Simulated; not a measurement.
# Te16Au4Ag4, a composed functional: a self-consistent calculation at fixed positions

Program: an electronic-structure code (development build), plane waves with its own PAW datasets. The cell is disordered. It was generated, and needn't be a real material.

## Input

Lengths are in Å, energies in eV and positions fractional. Keys for the starting density, mixing and convergence are left out.

```yaml
crystal:
  lattice:
    - [9.247343, 1.276678, 0.4496]
    - [0.526521, 8.460149, -0.845401]
    - [1.926538, -1.351959, 9.697429]
  atoms:
    - { symbol: Te, position: [0.390503, 0.104407, 0.477468] }
    - { symbol: Te, position: [0.37781, 0.801176, 0.919486] }
    - { symbol: Te, position: [0.857923, 0.154281, 0.852905] }
    - { symbol: Te, position: [0.416019, 0.466336, 0.500337] }
    - { symbol: Te, position: [0.322306, 0.23779, 0.09913] }
    - { symbol: Te, position: [0.44, 0.314224, 0.754264] }
    - { symbol: Te, position: [0.993808, 0.037125, 0.087354] }
    - { symbol: Te, position: [0.210168, 0.102791, 0.828969] }
    - { symbol: Au, position: [0.632419, 0.964298, 0.987169] }
    - { symbol: Au, position: [0.883619, 0.521648, 0.887569] }
    - { symbol: Au, position: [0.109254, 0.665423, 0.707275] }
    - { symbol: Au, position: [0.292552, 0.602652, 0.274558] }
    - { symbol: Ag, position: [0.875902, 0.521806, 0.20879] }
    - { symbol: Ag, position: [0.167031, 0.570903, 0.001983] }
    - { symbol: Ag, position: [0.660464, 0.267763, 0.2135] }
    - { symbol: Ag, position: [0.771338, 0.1269, 0.54914] }
    - { symbol: Te, position: [0.23789, 0.964886, 0.247558] }
    - { symbol: Te, position: [0.741298, 0.485787, 0.516327] }
    - { symbol: Te, position: [0.102361, 0.955845, 0.561842] }
    - { symbol: Te, position: [0.481169, 0.812408, 0.604365] }
    - { symbol: Te, position: [0.797854, 0.814876, 0.666309] }
    - { symbol: Te, position: [0.565231, 0.470224, 0.000208] }
    - { symbol: Te, position: [0.088803, 0.324639, 0.45695] }
    - { symbol: Te, position: [0.57344, 0.785251, 0.22881] }
kpoints:
  mp_grid: { grid: [2, 3, 2], shift: [0.0, 0.5, 0.0] }
magnetization:
  spin_polarized: false
scf:
  occupations: { method: gaussian, width: 0.1908 }
  lower_state_search: "off"
hamiltonian:
  pseudopotentials: { kind: paw }
  xc: { exchange: r2scan, correlation: pbe }
basis:
  ecutwfc: 500
```

## Result

- Free energy: -194958.2707 eV per cell, -8123.2613 eV per atom (its zero depends on the PAW datasets)
- Energy extrapolated to zero smearing: -194958.1500 eV per cell
- Valence electrons: 408
- k-points at the start of the run: 8
- Spin: not polarised

Electrons near each atom are the smooth valence density's integral over a sphere (radii in Å: Te 1.40, Au 1.40, Ag 1.40). The spheres may overlap, only waves up to 11 Å⁻¹ are summed, and the values aren't ionic charges.

| Atom | Electrons |
|---|---|
| Te 1 | 14.00 |
| Te 2 | 13.95 |
| Te 3 | 13.94 |
| Te 4 | 13.96 |
| Te 5 | 13.92 |
| Te 6 | 13.96 |
| Te 7 | 13.95 |
| Te 8 | 13.89 |
| Au 9 | 17.62 |
| Au 10 | 17.61 |
| Au 11 | 17.61 |
| Au 12 | 17.64 |
| Ag 13 | 17.78 |
| Ag 14 | 17.80 |
| Ag 15 | 17.81 |
| Ag 16 | 17.80 |
| Te 17 | 13.94 |
| Te 18 | 13.96 |
| Te 19 | 13.94 |
| Te 20 | 13.96 |
| Te 21 | 13.90 |
| Te 22 | 13.92 |
| Te 23 | 13.94 |
| Te 24 | 13.94 |

Long-wave Fourier components of the smooth valence density, as its integral over the cell times exp(-iG·r), in electrons:

| h k l | d, Å | Re | Im |
|---|---|---|---|
| 0 0 1 | 9.367 | 13.2 | 6.96 |
| 1 0 0 | 8.824 | -14.9 | -13.3 |
| 0 1 0 | 8.043 | -7.86 | -7.14 |
| 1 0 1 | 7.530 | -3.91 | 21.4 |
| 0 1 -1 | 7.140 | 4.28 | -12.2 |
| 1 1 0 | 6.869 | 11.9 | -7.02 |
| 1 0 -1 | 5.694 | 10.6 | -17.9 |
| 1 1 -1 | 5.594 | 13.9 | 9.78 |
| 1 -1 1 | 5.508 | -14.9 | 13.2 |
| 1 1 1 | 5.486 | -29.4 | 0.06 |
| 0 1 1 | 5.416 | -18.3 | 23.0 |
| 1 -1 0 | 5.314 | -21.1 | -5.60 |
| 1 0 2 | 4.702 | 7.38 | 9.03 |
| 0 0 2 | 4.684 | 25.3 | -27.2 |

This state isn't known to be the ground state.
